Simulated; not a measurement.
# OBGeHF2, a composed functional: a self-consistent calculation at fixed positions

Program: an electronic-structure code (development build), plane waves with its own PAW datasets. The system is an isolated atom, molecule or cluster in a periodic box.

## Input

Lengths are in Å, energies in eV and positions fractional. Keys for the starting density, mixing and convergence are left out.

```yaml
crystal:
  lattice:
    - [13.562086, 0.0, 0.0]
    - [0.0, 14.904243, 0.0]
    - [0.0, 0.0, 14.376948]
  atoms:
    - { symbol: O, position: [0.480002841, 0.628126808, 0.385512182] }
    - { symbol: B, position: [0.49720187, 0.557216632, 0.431009037] }
    - { symbol: Ge, position: [0.515854454, 0.439790952, 0.515518695] }
    - { symbol: H, position: [0.59132477, 0.377263281, 0.458334294] }
    - { symbol: F, position: [0.40867523, 0.371873192, 0.529270664] }
    - { symbol: F, position: [0.561121364, 0.472469731, 0.614487818] }
kpoints:
  mp_grid: { grid: [1, 1, 1], shift: [0.0, 0.0, 0.0] }
magnetization:
  spin_polarized: false
scf:
  occupations: { method: fermi_dirac }
  lower_state_search: "off"
hamiltonian:
  pseudopotentials: { kind: paw }
  xc: { exchange: pbe, correlation: lda }
basis:
  ecutwfc: 420
```

## Result

- Free energy: -6717.7413 eV per cell, -1119.6235 eV per atom (its zero depends on the PAW datasets)
- Energy extrapolated to zero smearing: -6717.7413 eV per cell
- Valence electrons: 38
- k-points at the start of the run: 1
- Spin: not polarised

Electrons near each atom are the smooth valence density's integral over a sphere (radii in Å: O 0.95, B 1.15, Ge 1.40, H 0.66, F 0.96). The spheres may overlap, only waves up to 11 Å⁻¹ are summed, and the values aren't ionic charges.

| Atom | Electrons |
|---|---|
| O 1 | 5.74 |
| B 2 | 3.81 |
| Ge 3 | 14.40 |
| H 4 | 0.66 |
| F 5 | 6.69 |
| F 6 | 6.82 |

Long-wave Fourier components of the smooth valence density, as its integral over the cell times exp(-iG·r), in electrons:

| h k l | d, Å | Re | Im |
|---|---|---|---|
| 0 1 0 | 14.904 | -31.8 | -6.52 |
| 0 0 1 | 14.377 | -33.5 | 1.77 |
| 1 0 0 | 13.562 | -35.3 | -0.19 |
| 0 1 1 | 10.347 | 33.3 | 4.59 |
| 0 1 -1 | 10.347 | 22.7 | 9.82 |
| 1 1 0 | 10.031 | 28.7 | 4.48 |
| 1 -1 0 | 10.031 | 30.5 | -6.37 |
| 1 0 1 | 9.865 | 29.6 | -0.69 |
| 1 0 -1 | 9.865 | 32.7 | 1.91 |
| 1 1 1 | 8.226 | -28.5 | -4.13 |
| 1 1 -1 | 8.226 | -21.7 | -7.24 |
| 1 -1 1 | 8.226 | -20.7 | 9.40 |
| 1 -1 -1 | 8.226 | -33.9 | 3.78 |
| 0 2 0 | 7.452 | 16.9 | 11.3 |

This state isn't known to be the ground state.
